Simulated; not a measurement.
# SrAs4Rh6, r2SCAN: a self-consistent calculation at fixed positions

Program: an electronic-structure code (development build), plane waves with its own PAW datasets. The cell matches entry 1522256 of the Crystallography Open Database, at 0.971 times its volume per atom.

## Input

Lengths are in Å, energies in eV and positions fractional. Keys for the starting density, mixing and convergence are left out.

```yaml
crystal:
  lattice:
    - [7.143488, 0.0, 0.0]
    - [-3.571744, 6.186445, 0.0]
    - [0.0, 0.0, 3.785633]
  atoms:
    - { symbol: Sr, position: [0.0, 0.0, 0.0] }
    - { symbol: As, position: [0.8095, 0.1905, 0.5] }
    - { symbol: As, position: [0.381, 0.1905, 0.5] }
    - { symbol: As, position: [0.8095, 0.619, 0.5] }
    - { symbol: Rh, position: [0.5347, 0.4653, 0.0] }
    - { symbol: Rh, position: [0.9306, 0.4653, 0.0] }
    - { symbol: Rh, position: [0.5347, 0.0694, 0.0] }
    - { symbol: As, position: [0.3333, 0.6667, 0.0] }
    - { symbol: Rh, position: [0.2022, 0.7978, 0.5] }
    - { symbol: Rh, position: [0.5956, 0.7978, 0.5] }
    - { symbol: Rh, position: [0.2022, 0.4044, 0.5] }
kpoints:
  mp_grid: { grid: [3, 3, 5], shift: [0.0, 0.0, 0.0] }
magnetization:
  spin_polarized: false
scf:
  occupations: { method: fermi_dirac }
  lower_state_search: "off"
hamiltonian:
  pseudopotentials: { kind: paw }
  xc: r2scan
basis:
  ecutwfc: 500
```

## Result

- Free energy: -61512.4646 eV per cell, -5592.0422 eV per atom (its zero depends on the PAW datasets)
- Energy extrapolated to zero smearing: -61512.3793 eV per cell
- Valence electrons: 172
- k-points at the start of the run: 12
- Spin: not polarised

Electrons near each atom are the smooth valence density's integral over a sphere (radii in Å: Sr 1.40, As 1.40, Rh 1.40). The spheres may overlap, only waves up to 11 Å⁻¹ are summed, and the values aren't ionic charges.

| Atom | Electrons |
|---|---|
| Sr 1 | 8.24 |
| As 2 | 14.53 |
| As 3 | 14.53 |
| As 4 | 14.53 |
| Rh 5 | 16.51 |
| Rh 6 | 16.51 |
| Rh 7 | 16.51 |
| As 8 | 14.78 |
| Rh 9 | 16.59 |
| Rh 10 | 16.59 |
| Rh 11 | 16.59 |

Long-wave Fourier components of the smooth valence density, as its integral over the cell times exp(-iG·r), in electrons:

| h k l | d, Å | Re | Im |
|---|---|---|---|
| 0 1 0 | 6.186 | -18.0 | 3.17 |
| 1 0 0 | 6.186 | -18.0 | -3.17 |
| 1 -1 0 | 6.186 | -18.0 | 3.17 |
| 0 0 1 | 3.786 | -17.0 | 0.00 |
| 1 1 0 | 3.572 | -6.35 | 0.00 |
| 1 -2 0 | 3.572 | -6.35 | 0.01 |
| 2 -1 0 | 3.572 | -6.35 | 0.01 |
| 0 1 1 | 3.229 | -9.52 | -3.56 |
| 0 1 -1 | 3.229 | -9.52 | -3.56 |
| 1 0 1 | 3.229 | -9.52 | 3.56 |
| 1 0 -1 | 3.229 | -9.52 | 3.56 |
| 1 -1 1 | 3.229 | -9.52 | -3.56 |
| 1 -1 -1 | 3.229 | -9.52 | -3.56 |
| 0 2 0 | 3.093 | -1.76 | -9.30 |

This state isn't known to be the ground state.
